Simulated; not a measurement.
# K6B2P4, r2SCAN: a self-consistent calculation at fixed positions

Program: an electronic-structure code (development build), plane waves with its own PAW datasets. The cell is strained, with displaced atoms. It was generated, and needn't be a real material.

## Input

Lengths are in Å, energies in eV and positions fractional. Keys for the starting density, mixing and convergence are left out.

```yaml
crystal:
  lattice:
    - [4.662528, 4.351157, 0.018517]
    - [4.808947, -4.505281, 0.026526]
    - [3.225026, -0.045561, -8.241907]
  atoms:
    - { symbol: K, position: [0.164339, 0.256198, 0.508916] }
    - { symbol: K, position: [0.748088, 0.844553, 0.97901] }
    - { symbol: K, position: [0.844736, 0.736416, 0.494017] }
    - { symbol: K, position: [0.263332, 0.170622, 0.018422] }
    - { symbol: B, position: [0.720327, 0.284588, 0.744353] }
    - { symbol: B, position: [0.28931, 0.713983, 0.222759] }
    - { symbol: K, position: [0.324766, 0.66892, 0.764486] }
    - { symbol: K, position: [0.626766, 0.354287, 0.258448] }
    - { symbol: P, position: [0.57706, 0.138218, 0.66163] }
    - { symbol: P, position: [0.854912, 0.396434, 0.863532] }
    - { symbol: P, position: [0.368999, 0.848296, 0.351471] }
    - { symbol: P, position: [0.15554, 0.591464, 0.147038] }
kpoints:
  mp_grid: { grid: [3, 3, 2], shift: [0.0, 0.5, 0.5] }
magnetization:
  spin_polarized: false
scf:
  occupations: { method: fermi_dirac }
  lower_state_search: "off"
hamiltonian:
  pseudopotentials: { kind: paw }
  xc: r2scan
basis:
  ecutwfc: 500
```

## Result

- Free energy: -12610.2820 eV per cell, -1050.8568 eV per atom (its zero depends on the PAW datasets)
- Energy extrapolated to zero smearing: -12610.2820 eV per cell
- Valence electrons: 80
- k-points at the start of the run: 9
- Spin: not polarised

Electrons near each atom are the smooth valence density's integral over a sphere (radii in Å: K 1.40, B 1.15, P 1.39). The spheres may overlap, only waves up to 11 Å⁻¹ are summed, and the values aren't ionic charges.

| Atom | Electrons |
|---|---|
| K 1 | 7.84 |
| K 2 | 7.84 |
| K 3 | 7.83 |
| K 4 | 7.85 |
| B 5 | 3.00 |
| B 6 | 3.38 |
| K 7 | 7.83 |
| K 8 | 7.83 |
| P 9 | 4.71 |
| P 10 | 4.62 |
| P 11 | 4.67 |
| P 12 | 5.00 |

Long-wave Fourier components of the smooth valence density, as the integral over the cell of the density times exp(-iG·r), in electrons:

| h k l | d, Å | Re | Im |
|---|---|---|---|
| 0 0 1 | 8.257 | 1.17 | 0.29 |
| 0 1 0 | 6.353 | -4.26 | 0.18 |
| 1 0 0 | 6.158 | -4.13 | -2.81 |
| 0 1 1 | 5.810 | 2.02 | 1.96 |
| 1 0 1 | 5.668 | -5.47 | 1.06 |
| 1 1 1 | 4.653 | 0.36 | -0.38 |
| 0 1 -1 | 4.505 | 1.86 | -1.06 |
| 1 0 -1 | 4.430 | -0.22 | -1.57 |
| 1 -1 0 | 4.426 | 0.44 | -1.65 |
| 1 1 0 | 4.417 | -5.98 | 2.02 |
| 0 0 2 | 4.129 | 5.03 | 1.30 |
| 0 1 2 | 3.959 | 7.90 | -1.10 |
| 1 0 2 | 3.916 | 9.47 | 0.91 |
| 1 -1 1 | 3.904 | -8.74 | -0.24 |

This state isn't known to be the ground state.
